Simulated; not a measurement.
# Sn6Mn6Tm, RPBE: a self-consistent calculation at fixed positions

Program: an electronic-structure code (development build), plane waves with its own PAW datasets. The cell is a known structure type with other elements put in, at an estimated volume. It was generated, and needn't be a real material.

## Input

Lengths are in Å, energies in eV and positions fractional. Keys for the starting density, mixing and convergence are left out.

```yaml
crystal:
  lattice:
    - [5.563928, 0.0, 0.0]
    - [-2.781964, 4.818506, 0.0]
    - [0.0, 0.0, 8.706507]
  atoms:
    - { symbol: Sn, position: [0.0, 0.0, 0.166] }
    - { symbol: Sn, position: [0.0, 0.0, 0.834] }
    - { symbol: Mn, position: [0.5, 0.0, 0.252] }
    - { symbol: Mn, position: [0.5, 0.5, 0.252] }
    - { symbol: Mn, position: [0.0, 0.5, 0.252] }
    - { symbol: Mn, position: [0.0, 0.5, 0.748] }
    - { symbol: Mn, position: [0.5, 0.5, 0.748] }
    - { symbol: Mn, position: [0.5, 0.0, 0.748] }
    - { symbol: Tm, position: [0.0, 0.0, 0.5] }
    - { symbol: Sn, position: [0.3333, 0.6667, 0.0] }
    - { symbol: Sn, position: [0.6666, 0.3333, 0.0] }
    - { symbol: Sn, position: [0.3333, 0.6667, 0.5] }
    - { symbol: Sn, position: [0.6666, 0.3333, 0.5] }
kpoints:
  mp_grid: { grid: [4, 4, 2], shift: [0.0, 0.0, 0.5] }
magnetization:
  spin_polarized: false
scf:
  occupations: { method: fermi_dirac }
  lower_state_search: "off"
hamiltonian:
  pseudopotentials: { kind: paw }
  xc: rpbe
basis:
  ecutwfc: 420
```

## Result

- Free energy: -72538.8058 eV per cell, -5579.9081 eV per atom (its zero depends on the PAW datasets)
- Energy extrapolated to zero smearing: -72538.2018 eV per cell
- Valence electrons: 197
- k-points at the start of the run: 7
- Spin: not polarised

Electrons near each atom are the smooth valence density's integral over a sphere (radii in Å: Sn 1.40, Mn 1.40, Tm 1.40). The spheres may overlap, only waves up to 11 Å⁻¹ are summed, and the values aren't ionic charges.

| Atom | Electrons |
|---|---|
| Sn 1 | 12.32 |
| Sn 2 | 12.32 |
| Mn 3 | 14.50 |
| Mn 4 | 14.50 |
| Mn 5 | 14.50 |
| Mn 6 | 14.50 |
| Mn 7 | 14.50 |
| Mn 8 | 14.50 |
| Tm 9 | 20.93 |
| Sn 10 | 12.42 |
| Sn 11 | 12.42 |
| Sn 12 | 12.52 |
| Sn 13 | 12.52 |

Long-wave Fourier components of the smooth valence density, as its integral over the cell times exp(-iG·r), in electrons:

| h k l | d, Å | Re | Im |
|---|---|---|---|
| 0 0 1 | 8.707 | -9.77 | 0.00 |
| 0 1 0 | 4.819 | -6.32 | 0.00 |
| 1 0 0 | 4.819 | -6.34 | -0.01 |
| 1 -1 0 | 4.819 | -6.34 | -0.01 |
| 0 0 2 | 4.353 | -24.4 | 0.00 |
| 0 1 1 | 4.216 | -7.75 | 0.00 |
| 0 1 -1 | 4.216 | -7.75 | 0.00 |
| 1 0 1 | 4.216 | -7.75 | 0.00 |
| 1 0 -1 | 4.216 | -7.75 | 0.00 |
| 1 -1 1 | 4.216 | -7.75 | 0.00 |
| 1 -1 -1 | 4.216 | -7.75 | 0.00 |
| 0 1 2 | 3.230 | 12.3 | 0.00 |
| 0 1 -2 | 3.230 | 12.3 | 0.00 |
| 1 0 2 | 3.230 | 12.3 | -0.01 |

This state isn't known to be the ground state.
